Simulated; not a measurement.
# Lu2Si2Au2, PBE: a self-consistent calculation at fixed positions

Program: an electronic-structure code (development build), plane waves with its own PAW datasets. The cell matches entry 1510227 of the Crystallography Open Database, at 1.020 times its volume per atom.

## Input

Lengths are in Å, energies in eV and positions fractional. Keys for the starting density, mixing and convergence are left out.

```yaml
crystal:
  lattice:
    - [2.147778, 3.720061, 0.0]
    - [-2.147778, 3.720061, 0.0]
    - [0.0, 0.0, 7.198858]
  atoms:
    - { symbol: Lu, position: [0.0, 0.0, 0.0] }
    - { symbol: Lu, position: [0.0, 0.0, 0.5] }
    - { symbol: Si, position: [0.3333, 0.3334, 0.295] }
    - { symbol: Si, position: [0.3334, 0.3333, 0.705] }
    - { symbol: Au, position: [0.6667, 0.6666, 0.222] }
    - { symbol: Au, position: [0.6666, 0.6667, 0.778] }
kpoints:
  mp_grid: { grid: [5, 5, 3], shift: [0.0, 0.0, 0.5] }
magnetization:
  spin_polarized: false
scf:
  occupations: { method: fermi_dirac }
  lower_state_search: "off"
hamiltonian:
  pseudopotentials: { kind: paw }
  xc: pbe
basis:
  ecutwfc: 420
```

## Result

- Free energy: -57039.6924 eV per cell, -9506.6154 eV per atom (its zero depends on the PAW datasets)
- Energy extrapolated to zero smearing: -57039.6721 eV per cell
- Valence electrons: 96
- k-points at the start of the run: 24
- Spin: not polarised

Electrons near each atom are the smooth valence density's integral over a sphere (radii in Å: Lu 1.40, Si 1.40, Au 1.40). The spheres may overlap, only waves up to 11 Å⁻¹ are summed, and the values aren't ionic charges.

| Atom | Electrons |
|---|---|
| Lu 1 | 22.86 |
| Lu 2 | 22.95 |
| Si 3 | 3.48 |
| Si 4 | 3.48 |
| Au 5 | 18.08 |
| Au 6 | 18.08 |

Long-wave Fourier components of the smooth valence density, as the integral over the cell of the density times exp(-iG·r), in electrons:

| h k l | d, Å | Re | Im |
|---|---|---|---|
| 0 0 1 | 7.199 | 4.25 | 0.00 |
| 1 1 0 | 3.720 | 22.8 | -20.8 |
| 0 1 0 | 3.720 | 22.8 | 20.8 |
| 1 0 0 | 3.720 | 22.8 | 20.8 |
| 0 0 2 | 3.599 | 9.82 | 0.00 |
| 1 1 1 | 3.305 | -1.83 | -4.55 |
| 1 1 -1 | 3.305 | -1.83 | -4.55 |
| 0 1 1 | 3.305 | -1.84 | 4.56 |
| 0 1 -1 | 3.305 | -1.83 | 4.54 |
| 1 0 1 | 3.305 | -1.83 | 4.54 |
| 1 0 -1 | 3.305 | -1.84 | 4.56 |
| 1 1 2 | 2.587 | 41.1 | 15.4 |
| 1 1 -2 | 2.587 | 41.1 | 15.4 |
| 0 1 2 | 2.587 | 41.1 | -15.4 |

This state isn't known to be the ground state.
